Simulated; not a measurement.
# Os2O4, r2SCAN +U with spin-orbit coupling: a self-consistent calculation at fixed positions

Program: an electronic-structure code (development build), plane waves with its own PAW datasets. The cell is a known structure type with other elements put in, at an estimated volume. It was generated, and needn't be a real material.

## Input

Lengths are in Å, energies in eV and positions fractional. Keys for the starting density, mixing and convergence are left out.

```yaml
crystal:
  lattice:
    - [4.7446551, 0.0, 0.0]
    - [0.0, 4.7446551, 0.0]
    - [0.0, 0.0, 3.11890698]
  atoms:
    - { symbol: Os, position: [0.0, 0.0, 0.0] }
    - { symbol: Os, position: [0.5, 0.5, 0.5] }
    - { symbol: O, position: [0.304, 0.304, 0.0] }
    - { symbol: O, position: [0.696, 0.696, 0.0] }
    - { symbol: O, position: [0.804, 0.196, 0.5] }
    - { symbol: O, position: [0.196, 0.804, 0.5] }
kpoints:
  mp_grid: { grid: [4, 4, 6], shift: [0.5, 0.5, 0.0] }
magnetization:
  noncollinear: true
  spin_orbit: true
scf:
  occupations: { method: fermi_dirac, width: 0.0113 }
hamiltonian:
  pseudopotentials: { kind: paw_fr }
  xc: r2scan
  hubbard:
    projectors: all-electron-ortho-atomic
    sites: [{ species: Os, l: d, u_eff: 1.25 }]
basis:
  ecutwfc: 500
```

## Result

- Free energy: -25013.3812 eV per cell, -4168.8969 eV per atom (its zero depends on the PAW datasets)
- Energy extrapolated to zero smearing: -25013.3804 eV per cell
- Valence electrons: 56
- k-points at the start of the run: 12
- Spin: spinor wavefunctions, with every site's spin moment under 0.01 μB

Electrons near each atom are the smooth valence density's integral over a sphere (radii in Å: Os 1.40, O 0.95). The spheres may overlap, only waves up to 11 Å⁻¹ are summed, and the values aren't ionic charges.

| Atom | Electrons |
|---|---|
| Os 1 | 15.03 |
| Os 2 | 15.03 |
| O 3 | 5.74 |
| O 4 | 5.74 |
| O 5 | 5.74 |
| O 6 | 5.74 |

Eigenvalues of the Hubbard occupation matrices (spin and orbital together):

- Os 1 5d: 0.35 0.35 0.38 0.38 0.49 0.49 0.84 0.84 0.97 0.97
- Os 2 5d: 0.35 0.35 0.38 0.38 0.49 0.49 0.84 0.84 0.97 0.97

Long-wave Fourier components of the smooth valence density, as its integral over the cell times exp(-iG·r), in electrons:

| h k l | d, Å | Re | Im |
|---|---|---|---|
| 1 1 0 | 3.355 | 21.8 | 0.00 |
| 1 -1 0 | 3.355 | 21.8 | 0.00 |
| 0 1 1 | 2.606 | 9.99 | 0.00 |
| 0 1 -1 | 2.606 | 9.99 | 0.00 |
| 1 0 1 | 2.606 | 9.99 | 0.00 |
| 1 0 -1 | 2.606 | 9.99 | 0.00 |
| 0 2 0 | 2.372 | 2.27 | 0.00 |
| 2 0 0 | 2.372 | 2.27 | 0.00 |
| 1 1 1 | 2.284 | -12.4 | 0.00 |
| 1 1 -1 | 2.284 | -12.4 | 0.00 |
| 1 -1 1 | 2.284 | 12.4 | 0.00 |
| 1 -1 -1 | 2.284 | 12.4 | 0.00 |
| 1 2 0 | 2.122 | 7.77 | 0.00 |
| 1 -2 0 | 2.122 | -7.77 | 0.00 |

A later search on this cell and these settings reached a state 51 meV per atom lower, so the state above isn't the ground state.
